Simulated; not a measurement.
# W2Co2B2, PBE: a self-consistent calculation at fixed positions

Program: an electronic-structure code (development build), plane waves with its own PAW datasets. The cell is a known structure type with other elements put in, then strained and with its atoms displaced. It was generated, and needn't be a real material.

## Input

Lengths are in Å, energies in eV and positions fractional. Keys for the starting density, mixing and convergence are left out.

```yaml
crystal:
  lattice:
    - [3.107222, -0.002426, -0.053143]
    - [1.55888, -6.624309, -0.025105]
    - [0.05149, 0.000654, -2.847699]
  atoms:
    - { symbol: W, position: [0.855166, 0.209432, 0.757815] }
    - { symbol: W, position: [0.151143, 0.822371, 0.229247] }
    - { symbol: Co, position: [0.278042, 0.408145, 0.221122] }
    - { symbol: Co, position: [0.691722, 0.588489, 0.779852] }
    - { symbol: B, position: [0.492489, 0.071173, 0.196978] }
    - { symbol: B, position: [0.490822, 0.927519, 0.764915] }
kpoints:
  mp_grid: { grid: [6, 3, 6], shift: [0.0, 0.5, 0.5] }
magnetization:
  spin_polarized: false
scf:
  occupations: { method: fermi_dirac }
  lower_state_search: "off"
hamiltonian:
  pseudopotentials: { kind: paw }
  xc: pbe
basis:
  ecutwfc: 420
```

## Result

- Free energy: -31332.7193 eV per cell, -5222.1199 eV per atom (its zero depends on the PAW datasets)
- Energy extrapolated to zero smearing: -31332.6450 eV per cell
- Valence electrons: 68
- k-points at the start of the run: 54
- Spin: not polarised

Electrons near each atom are the smooth valence density's integral over a sphere (radii in Å: W 1.40, Co 1.39, B 1.15). The spheres may overlap, only waves up to 11 Å⁻¹ are summed, and the values aren't ionic charges.

| Atom | Electrons |
|---|---|
| W 1 | 13.13 |
| W 2 | 13.28 |
| Co 3 | 17.51 |
| Co 4 | 17.36 |
| B 5 | 3.87 |
| B 6 | 4.04 |

Long-wave Fourier components of the smooth valence density, as the integral over the cell of the density times exp(-iG·r), in electrons:

| h k l | d, Å | Re | Im |
|---|---|---|---|
| 0 1 0 | 6.623 | -13.8 | -1.09 |
| 0 2 0 | 3.312 | 1.10 | 2.77 |
| 1 1 0 | 3.025 | 4.28 | -2.68 |
| 1 0 0 | 3.023 | -0.87 | -1.03 |
| 0 0 1 | 2.846 | 6.44 | 0.10 |
| 0 1 -1 | 2.616 | -0.82 | 1.52 |
| 0 1 1 | 2.615 | -4.59 | -0.91 |
| 1 2 0 | 2.542 | 16.9 | 1.75 |
| 1 -1 0 | 2.538 | 8.48 | 0.79 |
| 0 3 0 | 2.208 | -4.83 | 2.58 |
| 0 2 -1 | 2.159 | -21.5 | 0.98 |
| 0 2 1 | 2.158 | 24.0 | -0.59 |
| 1 1 1 | 2.109 | 21.1 | 1.62 |
| 1 0 1 | 2.109 | -26.5 | -2.02 |

This state isn't known to be the ground state. Spin polarisation was switched off, and a magnetic state may lie much lower.
